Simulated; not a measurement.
# Rh2Ru3Sm, r2SCAN: a self-consistent calculation at fixed positions

Program: an electronic-structure code (development build), plane waves with its own PAW datasets. The cell is a known structure type with other elements put in, at an estimated volume. It was generated, and needn't be a real material.

## Input

Lengths are in Å, energies in eV and positions fractional. Keys for the starting density, mixing and convergence are left out.

```yaml
crystal:
  lattice:
    - [5.81517, 0.0, 0.0]
    - [-2.907585, 5.036088, 0.0]
    - [0.0, 0.0, 3.148133]
  atoms:
    - { symbol: Rh, position: [0.3333, 0.6667, 0.0] }
    - { symbol: Rh, position: [0.6666, 0.3333, 0.0] }
    - { symbol: Ru, position: [0.5, 0.0, 0.5] }
    - { symbol: Ru, position: [0.5, 0.5, 0.5] }
    - { symbol: Ru, position: [0.0, 0.5, 0.5] }
    - { symbol: Sm, position: [0.0, 0.0, 0.0] }
kpoints:
  mp_grid: { grid: [4, 4, 6], shift: [0.0, 0.0, 0.0] }
magnetization:
  spin_polarized: false
scf:
  occupations: { method: fermi_dirac }
  lower_state_search: "off"
hamiltonian:
  pseudopotentials: { kind: paw }
  xc: r2scan
basis:
  ecutwfc: 500
```

## Result

- Free energy: -38749.6712 eV per cell, -6458.2785 eV per atom (its zero depends on the PAW datasets)
- Energy extrapolated to zero smearing: -38749.4943 eV per cell
- Valence electrons: 98
- k-points at the start of the run: 28
- Spin: not polarised

Electrons near each atom are the smooth valence density's integral over a sphere (radii in Å: Rh 1.40, Ru 1.40, Sm 1.40). The spheres may overlap, only waves up to 11 Å⁻¹ are summed, and the values aren't ionic charges.

| Atom | Electrons |
|---|---|
| Rh 1 | 17.49 |
| Rh 2 | 17.49 |
| Ru 3 | 15.89 |
| Ru 4 | 15.89 |
| Ru 5 | 15.89 |
| Sm 6 | 13.74 |

Long-wave Fourier components of the smooth valence density, as its integral over the cell times exp(-iG·r), in electrons:

| h k l | d, Å | Re | Im |
|---|---|---|---|
| 0 1 0 | 5.036 | -15.0 | 0.00 |
| 1 0 0 | 5.036 | -15.0 | 0.00 |
| 1 -1 0 | 5.036 | -15.0 | 0.00 |
| 0 0 1 | 3.148 | 1.01 | 0.00 |
| 1 1 0 | 2.908 | 19.7 | 0.01 |
| 1 -2 0 | 2.908 | 19.7 | 0.01 |
| 2 -1 0 | 2.908 | 19.7 | 0.01 |
| 0 1 1 | 2.670 | 6.62 | 0.00 |
| 0 1 -1 | 2.670 | 6.62 | 0.00 |
| 1 0 1 | 2.670 | 6.62 | 0.00 |
| 1 0 -1 | 2.670 | 6.62 | 0.00 |
| 1 -1 1 | 2.670 | 6.62 | 0.00 |
| 1 -1 -1 | 2.670 | 6.62 | 0.00 |
| 0 2 0 | 2.518 | 22.2 | 0.00 |

A later search on this cell and these settings reached a state 16 meV per atom lower, so the state above isn't the ground state.
